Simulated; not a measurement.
# Be4Cu4, a composed functional: a self-consistent calculation at fixed positions

Program: an electronic-structure code (development build), plane waves with its own PAW datasets. The cell is strained, with displaced atoms. It was generated, and needn't be a real material.

## Input

Lengths are in Å, energies in eV and positions fractional. Keys for the starting density, mixing and convergence are left out.

```yaml
crystal:
  lattice:
    - [2.697968, 2.696242, -2.681025]
    - [-2.713918, 2.710915, 2.679747]
    - [2.664545, -0.008614, 2.638988]
  atoms:
    - { symbol: Be, position: [0.995278, 0.994073, 0.001271] }
    - { symbol: Be, position: [0.501852, 0.483168, 0.007481] }
    - { symbol: Be, position: [0.748305, 0.260169, 0.51278] }
    - { symbol: Be, position: [0.266166, 0.750298, 0.505299] }
    - { symbol: Cu, position: [0.247109, 0.249617, 0.504788] }
    - { symbol: Cu, position: [0.74999, 0.749003, 0.50397] }
    - { symbol: Cu, position: [0.506174, 0.001161, 0.02507] }
    - { symbol: Cu, position: [0.994544, 0.491261, 0.991828] }
kpoints:
  mp_grid: { grid: [3, 3, 3], shift: [0, 0, 0] }
magnetization:
  spin_polarized: false
scf:
  occupations: { method: methfessel_paxton, width: 0.0185 }
hamiltonian:
  pseudopotentials: { kind: paw }
  xc:
    exchange: pbe
    correlation: pbe
    exx: { coeff: 0.133, omega: 0.14 }
basis:
  ecutwfc: 420
```

## Result

The hybrid ran on the mesh above. Its free energy and density were then corrected to a 4×4×5 mesh, by adding the change that a PBE run showed between the two meshes.

- Free energy: -26870.3251 eV per cell, -3358.7906 eV per atom (its zero depends on the PAW datasets)
- Valence electrons: 84
- k-points at the start of the run: 14
- Spin: not polarised

Electrons near each atom are the smooth valence density's integral over a sphere (radii in Å: Be 1.31, Cu 1.40). The spheres may overlap, only waves up to 11 Å⁻¹ are summed, and the values aren't ionic charges.

| Atom | Electrons |
|---|---|
| Be 1 | 2.17 |
| Be 2 | 2.21 |
| Be 3 | 2.23 |
| Be 4 | 2.17 |
| Cu 5 | 19.09 |
| Cu 6 | 19.09 |
| Cu 7 | 19.10 |
| Cu 8 | 19.10 |

Long-wave Fourier components of the smooth valence density, as the integral over the cell of the density times exp(-iG·r), in electrons:

| h k l | d, Å | Re | Im |
|---|---|---|---|
| 0 1 0 | 4.417 | -0.12 | -1.13 |
| 1 0 0 | 4.401 | 0.16 | 1.29 |
| 1 -1 0 | 3.809 | 0.01 | 0.89 |
| 0 0 1 | 3.750 | -0.20 | -0.75 |
| 0 1 -1 | 2.872 | -0.17 | 2.04 |
| 1 0 1 | 2.857 | 0.07 | 4.07 |
| 1 0 -1 | 2.852 | -0.14 | -1.96 |
| 0 1 1 | 2.846 | 0.08 | -3.89 |
| 1 1 0 | 2.704 | -53.6 | -0.98 |
| 1 -1 1 | 2.685 | -53.2 | 2.65 |
| 1 -1 -1 | 2.659 | -53.1 | -1.63 |
| 1 -2 0 | 2.302 | -0.30 | -0.61 |
| 2 -1 0 | 2.295 | 0.54 | -1.02 |
| 0 2 0 | 2.208 | -0.08 | 1.03 |

This state isn't known to be the ground state.
